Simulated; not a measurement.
# Cu2O4Bi4, PBE +U: a self-consistent calculation at fixed positions

Program: an electronic-structure code (development build), plane waves with its own PAW datasets. The cell is a known structure type with other elements put in, at an estimated volume. It was generated, and needn't be a real material.

## Input

Lengths are in Å, energies in eV and positions fractional. Keys for the starting density, mixing and convergence are left out.

```yaml
crystal:
  lattice:
    - [1.7810077, 5.3430241, -6.51991289]
    - [3.56201639, 0.0, 0.0]
    - [-1.7810077, 1.78100869, 6.51991289]
  atoms:
    - { symbol: Cu, position: [0.0, 0.0, 0.0] }
    - { symbol: Cu, position: [0.5, 0.0, 0.5] }
    - { symbol: O, position: [0.0, 0.5, 0.0] }
    - { symbol: O, position: [0.5, 0.5, 0.5] }
    - { symbol: O, position: [0.25, 0.0, 0.25] }
    - { symbol: O, position: [0.75, 0.0, 0.75] }
    - { symbol: Bi, position: [0.375, 0.75, 0.875] }
    - { symbol: Bi, position: [0.875, 0.75, 0.375] }
    - { symbol: Bi, position: [0.125, 0.25, 0.625] }
    - { symbol: Bi, position: [0.625, 0.25, 0.125] }
kpoints:
  mp_grid: { grid: [3, 5, 3], shift: [0.5, 0.0, 0.5] }
magnetization:
  spin_polarized: false
scf:
  occupations: { method: gaussian, width: 0.0632 }
hamiltonian:
  pseudopotentials: { kind: paw }
  xc: pbe
  hubbard:
    projectors: all-electron-ortho-atomic
    sites: [{ species: Cu, l: d, u_eff: 6.48 }]
total_charge: 1
basis:
  ecutwfc: 420
```

## Result

- Free energy: -65089.5273 eV per cell, -6508.9527 eV per atom (its zero depends on the PAW datasets)
- Energy extrapolated to zero smearing: -65089.5193 eV per cell
- Valence electrons: 121
- k-points at the start of the run: 23
- Spin: not polarised

Electrons near each atom are the smooth valence density's integral over a sphere (radii in Å: Cu 1.40, O 0.95, Bi 1.40). The spheres may overlap, only waves up to 11 Å⁻¹ are summed, and the values aren't ionic charges.

| Atom | Electrons |
|---|---|
| Cu 1 | 20.20 |
| Cu 2 | 20.20 |
| O 3 | 5.53 |
| O 4 | 5.53 |
| O 5 | 5.53 |
| O 6 | 5.53 |
| Bi 7 | 13.46 |
| Bi 8 | 13.46 |
| Bi 9 | 13.46 |
| Bi 10 | 13.46 |

Eigenvalues of the Hubbard occupation matrices (for one spin):

- Cu 1 3d: 0.69 0.97 0.99 0.99 0.99
- Cu 2 3d: 0.69 0.97 0.99 0.99 0.99

Long-wave Fourier components of the smooth valence density, as its integral over the cell times exp(-iG·r), in electrons:

| h k l | d, Å | Re | Im |
|---|---|---|---|
| 1 0 -1 | 6.520 | 7.35 | 0.00 |
| 1 0 1 | 3.436 | 30.3 | 0.00 |
| 0 1 0 | 3.436 | 30.2 | 0.00 |
| 1 1 -1 | 3.436 | 30.2 | 0.00 |
| 2 0 0 | 3.436 | 30.2 | 0.00 |
| 2 0 -2 | 3.260 | 82.9 | 0.00 |
| 0 0 2 | 2.755 | 27.6 | 0.00 |
| 1 -1 -1 | 2.755 | 27.6 | 0.00 |
| 2 1 -2 | 2.755 | 27.6 | 0.00 |
| 3 0 -1 | 2.755 | 27.6 | 0.00 |
| 1 -1 1 | 2.519 | -14.2 | 0.00 |
| 2 1 0 | 2.519 | -14.3 | 0.00 |
| 0 1 -2 | 2.349 | 34.0 | 0.00 |
| 1 1 1 | 2.349 | 34.0 | 0.00 |

This state isn't known to be the ground state.
